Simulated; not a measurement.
# CdAu, r2SCAN: a self-consistent calculation at fixed positions

Program: an electronic-structure code (development build), plane waves with its own PAW datasets. The cell is a known structure type with other elements put in, then strained and with its atoms displaced. It was generated, and needn't be a real material.

## Input

Lengths are in Å, energies in eV and positions fractional. Keys for the starting density, mixing and convergence are left out.

```yaml
crystal:
  lattice:
    - [3.087468, 0.059753, 0.011238]
    - [0.059753, 3.233058, 0.061152]
    - [0.013477, 0.07334, 3.687]
  atoms:
    - { symbol: Cd, position: [0.054516, 0.989322, 0.017711] }
    - { symbol: Au, position: [0.528037, 0.389717, 0.575945] }
kpoints:
  mp_grid: { grid: [6, 6, 5], shift: [0.0, 0.0, 0.0] }
magnetization:
  spin_polarized: false
scf:
  occupations: { method: fermi_dirac }
  lower_state_search: "off"
hamiltonian:
  pseudopotentials: { kind: paw }
  xc: r2scan
basis:
  ecutwfc: 500
```

## Result

- Free energy: -21431.6980 eV per cell, -10715.8490 eV per atom (its zero depends on the PAW datasets)
- Energy extrapolated to zero smearing: -21431.6916 eV per cell
- Valence electrons: 39
- k-points at the start of the run: 92
- Spin: not polarised

Electrons near each atom are the smooth valence density's integral over a sphere (radii in Å: Cd 1.40, Au 1.40). The spheres may overlap, only waves up to 11 Å⁻¹ are summed, and the values aren't ionic charges.

| Atom | Electrons |
|---|---|
| Cd 1 | 18.91 |
| Au 2 | 17.97 |

Long-wave Fourier components of the smooth valence density, as its integral over the cell times exp(-iG·r), in electrons:

| h k l | d, Å | Re | Im |
|---|---|---|---|
| 0 0 1 | 3.685 | 2.89 | 4.63 |
| 0 1 0 | 3.229 | 4.48 | -7.07 |
| 1 0 0 | 3.086 | 1.05 | -2.50 |
| 0 1 1 | 2.477 | 20.9 | 1.54 |
| 0 1 -1 | 2.384 | 14.5 | 10.4 |
| 1 0 1 | 2.373 | 17.2 | -10.4 |
| 1 0 -1 | 2.359 | 19.4 | 0.15 |
| 1 1 0 | 2.274 | 17.7 | 1.35 |
| 1 -1 0 | 2.190 | 14.7 | -10.3 |
| 1 1 1 | 1.963 | 1.56 | -3.69 |
| 1 1 -1 | 1.908 | 5.08 | -6.89 |
| 1 -1 -1 | 1.901 | 2.33 | -0.09 |
| 1 -1 1 | 1.865 | 5.96 | 1.86 |
| 0 0 2 | 1.842 | 11.6 | -6.80 |

This state isn't known to be the ground state.
